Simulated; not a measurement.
# CCa, PBE: a self-consistent calculation at fixed positions

Program: an electronic-structure code (development build), plane waves with its own PAW datasets. The system is an isolated atom, molecule or cluster in a periodic box.

## Input

Lengths are in Å, energies in eV and positions fractional. Keys for the starting density, mixing and convergence are left out.

```yaml
crystal:
  lattice:
    - [11.063577, 0.0, 0.0]
    - [0.0, 11.063577, 0.0]
    - [0.0, 0.0, 11.063577]
  atoms:
    - { symbol: C, position: [0.5, 0.5, 0.375065817], spin: 1.0 }
    - { symbol: Ca, position: [0.5, 0.5, 0.624934183], spin: 1.0 }
kpoints:
  mp_grid: { grid: [1, 1, 1], shift: [0.0, 0.0, 0.0] }
magnetization:
  spin_polarized: true
scf:
  occupations: { method: gaussian, width: 0.0111 }
hamiltonian:
  pseudopotentials: { kind: paw }
  xc: pbe
basis:
  ecutwfc: 420
```

## Result

- Free energy: -2060.2470 eV per cell, -1030.1235 eV per atom (its zero depends on the PAW datasets)
- Energy extrapolated to zero smearing: -2060.2470 eV per cell
- Valence electrons: 14
- k-points at the start of the run: 1
- Spin: collinear
- Total spin moment of the cell: about 2.0 μB

Electrons near each atom are the smooth valence density's integral over a sphere (radii in Å: C 1.06, Ca 1.40). The spheres may overlap, only waves up to 11 Å⁻¹ are summed, and the values aren't ionic charges. The spin moments are the program's own, from other spheres that don't overlap.

| Atom | Electrons | Spin moment, μB |
|---|---|---|
| C 1 | 3.06 | 1.87 |
| Ca 2 | 8.23 | 0.03 |

Long-wave Fourier components of the smooth valence density, as its integral over the cell times exp(-iG·r), in electrons:

| h k l | d, Å | Re | Im |
|---|---|---|---|
| 0 0 1 | 11.064 | -9.31 | 3.40 |
| 0 1 0 | 11.064 | -13.2 | 0.00 |
| 1 0 0 | 11.064 | -13.2 | 0.00 |
| 0 1 1 | 7.823 | 8.84 | -3.24 |
| 0 1 -1 | 7.823 | 8.84 | 3.24 |
| 1 0 1 | 7.823 | 8.84 | -3.24 |
| 1 0 -1 | 7.823 | 8.84 | 3.24 |
| 1 1 0 | 7.823 | 12.5 | 0.00 |
| 1 -1 0 | 7.823 | 12.5 | 0.00 |
| 1 1 1 | 6.388 | -8.42 | 3.11 |
| 1 1 -1 | 6.388 | -8.42 | -3.11 |
| 1 -1 1 | 6.388 | -8.42 | 3.11 |
| 1 -1 -1 | 6.388 | -8.42 | -3.11 |
| 0 0 2 | 5.532 | 0.05 | -4.04 |

This state isn't known to be the ground state.
